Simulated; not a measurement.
# P4Si2Mg2, PBE: a self-consistent calculation at fixed positions

Program: an electronic-structure code (development build), plane waves with its own PAW datasets. The cell matches entry 1568223 of the Crystallography Open Database, at 1.037 times its volume per atom.

## Input

Lengths are in Å, energies in eV and positions fractional. Keys for the starting density, mixing and convergence are left out.

```yaml
crystal:
  lattice:
    - [0.0, 5.784738, 0.0]
    - [5.784738, 0.0, 0.0]
    - [2.892369, 2.892369, -5.097929]
  atoms:
    - { symbol: P, position: [0.6679, 0.125, 0.25] }
    - { symbol: P, position: [0.875, 0.9179, 0.75] }
    - { symbol: P, position: [0.0821, 0.625, 0.25] }
    - { symbol: P, position: [0.375, 0.3321, 0.75] }
    - { symbol: Si, position: [0.0, 0.0, 0.0] }
    - { symbol: Si, position: [0.75, 0.25, 0.5] }
    - { symbol: Mg, position: [0.25, 0.75, 0.5] }
    - { symbol: Mg, position: [0.5, 0.5, 0.0] }
kpoints:
  mp_grid: { grid: [4, 4, 4], shift: [0.0, 0.0, 0.5] }
magnetization:
  spin_polarized: false
scf:
  occupations: { method: fermi_dirac }
  lower_state_search: "off"
hamiltonian:
  pseudopotentials: { kind: paw }
  xc: pbe
basis:
  ecutwfc: 420
```

## Result

- Free energy: -8145.4851 eV per cell, -1018.1856 eV per atom (its zero depends on the PAW datasets)
- Energy extrapolated to zero smearing: -8145.4851 eV per cell
- Valence electrons: 48
- k-points at the start of the run: 11
- Spin: not polarised

Electrons near each atom are the smooth valence density's integral over a sphere (radii in Å: P 1.39, Si 1.40, Mg 1.40). The spheres may overlap, only waves up to 11 Å⁻¹ are summed, and the values aren't ionic charges.

| Atom | Electrons |
|---|---|
| P 1 | 4.72 |
| P 2 | 4.72 |
| P 3 | 4.72 |
| P 4 | 4.72 |
| Si 5 | 3.64 |
| Si 6 | 3.64 |
| Mg 7 | 9.02 |
| Mg 8 | 9.02 |

Long-wave Fourier components of the smooth valence density, as its integral over the cell times exp(-iG·r), in electrons:

| h k l | d, Å | Re | Im |
|---|---|---|---|
| 0 1 0 | 5.031 | -4.71 | 4.71 |
| 0 1 1 | 5.031 | -4.71 | -4.71 |
| 1 0 0 | 5.031 | -4.71 | -4.71 |
| 1 0 1 | 5.031 | -4.71 | 4.71 |
| 1 1 0 | 3.190 | 16.9 | 8.12 |
| 1 1 2 | 3.190 | 16.9 | -8.12 |
| 1 -1 1 | 3.190 | 16.9 | 8.12 |
| 1 -1 -1 | 3.190 | 16.9 | -8.12 |
| 0 1 2 | 2.930 | -6.82 | 6.82 |
| 0 1 -1 | 2.930 | -6.82 | -6.82 |
| 1 0 2 | 2.930 | -6.82 | -6.82 |
| 1 0 -1 | 2.930 | -6.82 | 6.82 |
| 0 2 1 | 2.892 | 9.50 | 0.00 |
| 2 0 1 | 2.892 | 9.50 | 0.00 |

This state isn't known to be the ground state.
